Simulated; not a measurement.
# W2Ni2B2, HSE06: a self-consistent calculation at fixed positions

Program: an electronic-structure code (development build), plane waves with its own PAW datasets. The cell is a known structure type with other elements put in, then strained and with its atoms displaced. It was generated, and needn't be a real material.

## Input

Lengths are in Å, energies in eV and positions fractional. Keys for the starting density, mixing and convergence are left out.

```yaml
crystal:
  lattice:
    - [3.07547, -0.079749, -0.013048]
    - [1.710927, -6.268784, 0.059358]
    - [0.012642, 0.029392, -3.07183]
  atoms:
    - { symbol: W, position: [0.886246, 0.176548, 0.739162], spin: 1.0 }
    - { symbol: W, position: [0.030745, 0.827527, 0.306824], spin: 1.0 }
    - { symbol: Ni, position: [0.291689, 0.403645, 0.256815], spin: 2.0 }
    - { symbol: Ni, position: [0.673707, 0.624544, 0.701035], spin: 2.0 }
    - { symbol: B, position: [0.516348, 0.064957, 0.274358] }
    - { symbol: B, position: [0.543676, 0.9216, 0.788666] }
kpoints:
  mp_grid: { grid: [4, 2, 4], shift: [0, 0, 0] }
magnetization:
  spin_polarized: true
scf:
  occupations: { method: fermi_dirac }
hamiltonian:
  pseudopotentials: { kind: paw }
  xc: hse06
basis:
  ecutwfc: 420
```

## Result

The hybrid ran on the mesh above. Its free energy and density were then corrected to a 6×3×6 mesh, by adding the change that a PBE run showed between the two meshes.

- Free energy: -32757.3284 eV per cell, -5459.5547 eV per atom (its zero depends on the PAW datasets)
- Valence electrons: 70
- k-points at the start of the run: 20
- Spin: collinear, with every site's spin moment under 0.01 μB

Electrons near each atom are the smooth valence density's integral over a sphere (radii in Å: W 1.40, Ni 1.38, B 1.15). The spheres may overlap, only waves up to 11 Å⁻¹ are summed, and the values aren't ionic charges.

| Atom | Electrons |
|---|---|
| W 1 | 13.13 |
| W 2 | 13.50 |
| Ni 3 | 18.21 |
| Ni 4 | 18.58 |
| B 5 | 4.10 |
| B 6 | 4.07 |

Long-wave Fourier components of the smooth valence density, as its integral over the cell times exp(-iG·r), in electrons:

| h k l | d, Å | Re | Im |
|---|---|---|---|
| 0 1 0 | 6.221 | -10.3 | 2.34 |
| 0 2 0 | 3.111 | -1.96 | -0.47 |
| 0 0 1 | 3.071 | -7.88 | -0.23 |
| 1 1 0 | 3.021 | 0.07 | 3.23 |
| 1 0 0 | 2.946 | -0.02 | 2.88 |
| 0 1 -1 | 2.777 | 8.02 | -5.83 |
| 0 1 1 | 2.732 | -4.00 | -2.02 |
| 1 2 0 | 2.535 | 17.9 | -1.72 |
| 1 -1 0 | 2.407 | 19.5 | 4.66 |
| 0 2 -1 | 2.208 | -26.8 | 6.56 |
| 0 2 1 | 2.163 | 28.1 | -2.24 |
| 1 1 1 | 2.158 | 25.9 | 3.51 |
| 1 1 -1 | 2.149 | -26.2 | -0.41 |
| 1 0 1 | 2.141 | -23.9 | -5.11 |

This state isn't known to be the ground state.
